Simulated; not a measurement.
# Mg2Dy2, PBE: a self-consistent calculation at fixed positions

Program: an electronic-structure code (development build), plane waves with its own PAW datasets. The cell matches entry 1524929 of the Crystallography Open Database, at 0.993 times its volume per atom.

## Input

Lengths are in Å, energies in eV and positions fractional. Keys for the starting density, mixing and convergence are left out.

```yaml
crystal:
  lattice:
    - [7.55469525, 0.0, 0.0]
    - [0.0, 3.77734762, 0.0]
    - [0.0, 0.0, 3.77734762]
  atoms:
    - { symbol: Mg, position: [0.25, 0.5, 0.5] }
    - { symbol: Mg, position: [0.75, 0.5, 0.5] }
    - { symbol: Dy, position: [0.0, 0.0, 0.0] }
    - { symbol: Dy, position: [0.5, 0.0, 0.0] }
kpoints:
  mp_grid: { grid: [3, 5, 5], shift: [0.5, 0.5, 0.5] }
magnetization:
  spin_polarized: true
scf:
  occupations: { method: methfessel_paxton, width: 0.1755 }
hamiltonian:
  pseudopotentials: { kind: paw }
  xc: pbe
basis:
  ecutwfc: 420
```

## Result

- Free energy: -25058.5887 eV per cell, -6264.6472 eV per atom (its zero depends on the PAW datasets)
- Energy extrapolated to zero smearing: -25058.5811 eV per cell
- Valence electrons: 60
- k-points at the start of the run: 38 (the crystal's symmetry wasn't imposed)
- Spin: collinear
- Total spin moment of the cell: about 9.7 μB

Electrons near each atom are the smooth valence density's integral over a sphere (radii in Å: Mg 1.40, Dy 1.40). The spheres may overlap, only waves up to 11 Å⁻¹ are summed, and the values aren't ionic charges. The spin moments are the program's own, from other spheres that don't overlap.

| Atom | Electrons | Spin moment, μB |
|---|---|---|
| Mg 1 | 8.97 | 0.02 |
| Mg 2 | 8.97 | 0.02 |
| Dy 3 | 17.80 | 4.68 |
| Dy 4 | 17.80 | 4.68 |

Long-wave Fourier components of the smooth valence density, as its integral over the cell times exp(-iG·r), in electrons:

| h k l | d, Å | Re | Im |
|---|---|---|---|
| 2 0 0 | 3.777 | 13.3 | 0.00 |
| 0 0 1 | 3.777 | 13.3 | 0.00 |
| 0 1 0 | 3.777 | 13.3 | 0.00 |
| 2 0 1 | 2.671 | 36.4 | 0.00 |
| 2 0 -1 | 2.671 | 36.4 | 0.00 |
| 2 1 0 | 2.671 | 36.4 | 0.00 |
| 2 -1 0 | 2.671 | 36.4 | 0.00 |
| 0 1 1 | 2.671 | 36.4 | 0.00 |
| 0 1 -1 | 2.671 | 36.4 | 0.00 |
| 2 1 1 | 2.181 | 7.24 | 0.00 |
| 2 1 -1 | 2.181 | 7.24 | 0.00 |
| 2 -1 1 | 2.181 | 7.24 | 0.00 |
| 2 -1 -1 | 2.181 | 7.24 | 0.00 |
| 4 0 0 | 1.889 | 27.3 | 0.00 |

This state isn't known to be the ground state. An open f shell has many self-consistent states, and a run often ends in a higher one.
